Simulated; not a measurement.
# Cl2O2Am2, PBE +U: a self-consistent calculation at fixed positions

Program: an electronic-structure code (development build), plane waves with its own PAW datasets. The cell matches entry 4124687 of the Crystallography Open Database, at 1.032 times its volume per atom.

## Input

Lengths are in Å, energies in eV and positions fractional. Keys for the starting density, mixing and convergence are left out.

```yaml
crystal:
  lattice:
    - [4.042416, 0.0, 0.0]
    - [0.0, 4.042416, 0.0]
    - [0.0, 0.0, 6.851895]
  atoms:
    - { symbol: Cl, position: [0.0, 0.5, 0.635] }
    - { symbol: Cl, position: [0.5, 0.0, 0.365] }
    - { symbol: O, position: [0.0, 0.0, 0.0] }
    - { symbol: O, position: [0.5, 0.5, 0.0] }
    - { symbol: Am, position: [0.0, 0.5, 0.18], spin: 6.0 }
    - { symbol: Am, position: [0.5, 0.0, 0.82], spin: 6.0 }
kpoints:
  mp_grid: { grid: [5, 5, 3], shift: [0.0, 0.0, 0.0] }
magnetization:
  spin_polarized: true
scf:
  occupations: { method: gaussian, width: 0.1657 }
hamiltonian:
  pseudopotentials: { kind: paw }
  xc: pbe
  hubbard:
    projectors: all-electron-ortho-atomic
    sites: [{ species: Am, l: f, u_eff: 4.34 }]
    double_counting: amf
basis:
  ecutwfc: 420
```

## Result

- Free energy: -34542.6070 eV per cell, -5757.1012 eV per atom (its zero depends on the PAW datasets)
- Energy extrapolated to zero smearing: -34542.6070 eV per cell
- Valence electrons: 60
- k-points at the start of the run: 38 (the crystal's symmetry wasn't imposed)
- Spin: collinear, with every site's spin moment under 0.01 μB

Electrons near each atom are the smooth valence density's integral over a sphere (radii in Å: Cl 1.28, O 0.95, Am 1.40). The spheres may overlap, only waves up to 11 Å⁻¹ are summed, and the values aren't ionic charges.

| Atom | Electrons |
|---|---|
| Cl 1 | 6.25 |
| Cl 2 | 6.25 |
| O 3 | 5.71 |
| O 4 | 5.71 |
| Am 5 | 14.26 |
| Am 6 | 14.26 |

Long-wave Fourier components of the smooth valence density, as the integral over the cell of the density times exp(-iG·r), in electrons:

| h k l | d, Å | Re | Im |
|---|---|---|---|
| 0 0 1 | 6.852 | 15.7 | 0.00 |
| 0 1 1 | 3.482 | 0.00 | 11.6 |
| 0 1 -1 | 3.482 | 0.00 | -11.6 |
| 1 0 1 | 3.482 | 0.00 | -11.6 |
| 1 0 -1 | 3.482 | 0.00 | 11.6 |
| 0 0 2 | 3.426 | -3.66 | 0.00 |
| 1 1 0 | 2.858 | -14.1 | 0.00 |
| 1 -1 0 | 2.858 | -14.1 | 0.00 |
| 1 1 1 | 2.638 | 5.85 | 0.00 |
| 1 1 -1 | 2.638 | 5.85 | 0.00 |
| 1 -1 1 | 2.638 | 5.85 | 0.00 |
| 1 -1 -1 | 2.638 | 5.85 | 0.00 |
| 0 1 2 | 2.614 | 0.00 | 16.8 |
| 0 1 -2 | 2.614 | 0.00 | -16.8 |

This state isn't known to be the ground state. An open f shell has many self-consistent states, and a run often ends in a higher one.
